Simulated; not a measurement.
# Co2As2Mn2, r2SCAN: a self-consistent calculation at fixed positions

Program: an electronic-structure code (development build), plane waves with its own PAW datasets. The cell is a slab in vacuum. It was generated, and needn't be a real material.

## Input

Lengths are in Å, energies in eV and positions fractional. Keys for the starting density, mixing and convergence are left out.

```yaml
crystal:
  lattice:
    - [3.77983, 0.0, 0.0]
    - [-0.228369, -5.999555, 0.0]
    - [0.0, 0.0, 19.28752376]
  atoms:
    - { symbol: Co, position: [0.003531, 0.012748, 0.45104521] }
    - { symbol: Co, position: [0.526108, 0.981144, 0.55930061] }
    - { symbol: As, position: [0.516205, 0.780813, 0.4615872] }
    - { symbol: As, position: [0.992279, 0.21564, 0.53396012] }
    - { symbol: Mn, position: [0.557735, 0.318446, 0.44069939] }
    - { symbol: Mn, position: [0.06309, 0.668951, 0.54443239] }
kpoints:
  mp_grid: { grid: [5, 3, 1], shift: [0.0, 0.5, 0.0] }
magnetization:
  spin_polarized: false
scf:
  occupations: { method: fermi_dirac }
  lower_state_search: "off"
hamiltonian:
  pseudopotentials: { kind: paw }
  xc: r2scan
efield:
  axis: 3
  dipole_correction: true
basis:
  ecutwfc: 500
```

## Result

- Free energy: -27790.3074 eV per cell, -4631.7179 eV per atom (its zero depends on the PAW datasets)
- Energy extrapolated to zero smearing: -27790.0696 eV per cell
- Valence electrons: 94
- k-points at the start of the run: 8
- Spin: not polarised

Electrons near each atom are the smooth valence density's integral over a sphere (radii in Å: Co 1.39, As 1.40, Mn 1.40). The spheres may overlap, only waves up to 11 Å⁻¹ are summed, and the values aren't ionic charges.

| Atom | Electrons |
|---|---|
| Co 1 | 17.18 |
| Co 2 | 16.75 |
| As 3 | 14.37 |
| As 4 | 14.60 |
| Mn 5 | 14.04 |
| Mn 6 | 14.15 |

Long-wave Fourier components of the smooth valence density, as its integral over the cell times exp(-iG·r), in electrons:

| h k l | d, Å | Re | Im |
|---|---|---|---|
| 0 0 1 | 19.288 | -88.7 | -0.68 |
| 0 0 2 | 9.644 | 74.0 | 1.19 |
| 0 0 3 | 6.429 | -52.7 | -1.41 |
| 0 1 0 | 6.000 | 24.4 | 0.19 |
| 0 1 1 | 5.729 | -25.7 | 0.70 |
| 0 1 -1 | 5.729 | -20.1 | -1.52 |
| 0 1 2 | 5.094 | 23.6 | -0.75 |
| 0 1 -2 | 5.094 | 13.9 | 2.74 |
| 0 0 4 | 4.822 | 28.5 | 1.32 |
| 0 1 3 | 4.386 | -18.2 | -0.17 |
| 0 1 -3 | 4.386 | -7.05 | -3.33 |
| 0 0 5 | 3.857 | -5.09 | -0.96 |
| 1 0 0 | 3.777 | 0.17 | 3.32 |
| 0 1 4 | 3.759 | 10.6 | 1.91 |

This state isn't known to be the ground state.
